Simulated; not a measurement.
# K2F4P6, r2SCAN: a self-consistent calculation at fixed positions

Program: an electronic-structure code (development build), plane waves with its own PAW datasets. The cell is a known structure type with other elements put in, at an estimated volume, with no exact symmetry. It was generated, and needn't be a real material.

## Input

Lengths are in Å, energies in eV and positions fractional. Keys for the starting density, mixing and convergence are left out.

```yaml
crystal:
  lattice:
    - [4.612448, 0.0, 0.0]
    - [0.00094, 6.325725, 0.0]
    - [0.003898, 0.032774, 11.026178]
  atoms:
    - { symbol: K, position: [0.00024, 0.70269, 0.49074] }
    - { symbol: K, position: [0.4999, 0.2972, 0.98875] }
    - { symbol: F, position: [0.50012, 0.06939, 0.30701] }
    - { symbol: F, position: [0.99982, 0.13595, 0.62123] }
    - { symbol: F, position: [6.0e-05, 0.93032, 0.80667] }
    - { symbol: F, position: [0.49995, 0.8636, 0.12236] }
    - { symbol: P, position: [0.49989, 0.69668, 0.96436] }
    - { symbol: P, position: [0.00012, 0.64959, 0.71863] }
    - { symbol: P, position: [0.50025, 0.78614, 0.40946] }
    - { symbol: P, position: [0.9997, 0.30416, 0.46329] }
    - { symbol: P, position: [0.5, 0.349, 0.21703] }
    - { symbol: P, position: [0.99994, 0.21528, 0.90667] }
kpoints:
  mp_grid: { grid: [4, 3, 2], shift: [0.5, 0.5, 0.0] }
magnetization:
  spin_polarized: false
scf:
  occupations: { method: gaussian, width: 0.1624 }
  lower_state_search: "off"
hamiltonian:
  pseudopotentials: { kind: paw }
  xc: r2scan
basis:
  ecutwfc: 500
```

## Result

- Free energy: -10856.4097 eV per cell, -904.7008 eV per atom (its zero depends on the PAW datasets)
- Energy extrapolated to zero smearing: -10856.3432 eV per cell
- Valence electrons: 76
- k-points at the start of the run: 12
- Spin: not polarised

Electrons near each atom are the smooth valence density's integral over a sphere (radii in Å: K 1.40, F 0.96, P 1.39). The spheres may overlap, only waves up to 11 Å⁻¹ are summed, and the values aren't ionic charges.

| Atom | Electrons |
|---|---|
| K 1 | 8.23 |
| K 2 | 8.22 |
| F 3 | 6.63 |
| F 4 | 6.59 |
| F 5 | 6.63 |
| F 6 | 6.59 |
| P 7 | 3.90 |
| P 8 | 3.86 |
| P 9 | 4.00 |
| P 10 | 3.90 |
| P 11 | 3.86 |
| P 12 | 4.00 |

Long-wave Fourier components of the smooth valence density, as its integral over the cell times exp(-iG·r), in electrons:

| h k l | d, Å | Re | Im |
|---|---|---|---|
| 0 0 1 | 11.026 | -0.05 | 0.12 |
| 0 1 0 | 6.326 | 10.9 | 0.00 |
| 0 0 2 | 5.513 | 7.68 | 4.13 |
| 0 1 1 | 5.494 | -0.76 | -5.27 |
| 0 1 -1 | 5.480 | 0.60 | -5.14 |
| 1 0 1 | 4.256 | -19.3 | 26.6 |
| 1 0 -1 | 4.255 | -19.3 | -26.6 |
| 0 1 2 | 4.162 | -9.81 | 0.23 |
| 0 1 -2 | 4.150 | -10.2 | -0.15 |
| 1 1 0 | 3.727 | -0.03 | 1.92 |
| 1 -1 0 | 3.727 | -0.06 | -1.91 |
| 0 0 3 | 3.675 | -0.27 | 0.17 |
| 1 0 2 | 3.538 | -0.02 | -0.07 |
| 1 0 -2 | 3.537 | -0.02 | 0.05 |

This state isn't known to be the ground state.
